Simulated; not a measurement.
# Tl3Au3Sb2, PBE: a self-consistent calculation at fixed positions

Program: an electronic-structure code (development build), plane waves with its own PAW datasets. The cell is a known structure type with other elements put in, then strained and with its atoms displaced. It was generated, and needn't be a real material.

## Input

Lengths are in Å, energies in eV and positions fractional. Keys for the starting density, mixing and convergence are left out.

```yaml
crystal:
  lattice:
    - [2.891734, 5.112081, 0.004165]
    - [-2.920099, 5.128458, -0.152687]
    - [-2.734633, 1.618718, 6.534937]
  atoms:
    - { symbol: Tl, position: [0.512494, 0.928915, 0.494111] }
    - { symbol: Tl, position: [0.055833, 0.835024, 0.304607] }
    - { symbol: Tl, position: [0.915588, 0.16314, 0.732451] }
    - { symbol: Au, position: [0.496718, 0.504922, 0.932888] }
    - { symbol: Au, position: [0.012153, 0.515441, 0.988027] }
    - { symbol: Au, position: [0.504581, 0.041791, 0.978257] }
    - { symbol: Sb, position: [0.235219, 0.474871, 0.73018] }
    - { symbol: Sb, position: [0.730712, 0.522136, 0.279743] }
kpoints:
  mp_grid: { grid: [4, 4, 3], shift: [0.5, 0.0, 0.5] }
magnetization:
  spin_polarized: false
scf:
  occupations: { method: fermi_dirac }
  lower_state_search: "off"
hamiltonian:
  pseudopotentials: { kind: paw }
  xc: pbe
basis:
  ecutwfc: 420
```

## Result

- Free energy: -86744.7652 eV per cell, -10843.0957 eV per atom (its zero depends on the PAW datasets)
- Energy extrapolated to zero smearing: -86744.7351 eV per cell
- Valence electrons: 126
- k-points at the start of the run: 24
- Spin: not polarised

Electrons near each atom are the smooth valence density's integral over a sphere (radii in Å: Tl 1.40, Au 1.40, Sb 1.40). The spheres may overlap, only waves up to 11 Å⁻¹ are summed, and the values aren't ionic charges.

| Atom | Electrons |
|---|---|
| Tl 1 | 11.22 |
| Tl 2 | 11.27 |
| Tl 3 | 11.28 |
| Au 4 | 18.14 |
| Au 5 | 18.12 |
| Au 6 | 18.25 |
| Sb 7 | 14.14 |
| Sb 8 | 13.21 |

Long-wave Fourier components of the smooth valence density, as its integral over the cell times exp(-iG·r), in electrons:

| h k l | d, Å | Re | Im |
|---|---|---|---|
| 0 0 1 | 6.629 | 29.2 | 10.9 |
| 1 1 0 | 4.992 | -10.8 | 4.68 |
| 1 0 0 | 4.924 | -8.00 | 1.27 |
| 0 1 1 | 4.834 | -1.99 | -13.8 |
| 0 1 0 | 4.624 | -20.2 | 1.97 |
| 1 1 1 | 4.499 | -22.6 | 11.6 |
| 1 0 -1 | 4.439 | -22.8 | 2.69 |
| 1 1 -1 | 3.619 | 3.14 | 6.49 |
| 1 0 1 | 3.598 | 6.06 | -5.81 |
| 0 1 2 | 3.443 | 2.65 | -4.17 |
| 0 0 2 | 3.314 | 9.12 | 19.8 |
| 0 1 -1 | 3.223 | -32.6 | -1.94 |
| 1 1 2 | 3.098 | -28.6 | 8.71 |
| 1 0 -2 | 3.075 | -22.5 | 7.18 |

This state isn't known to be the ground state.
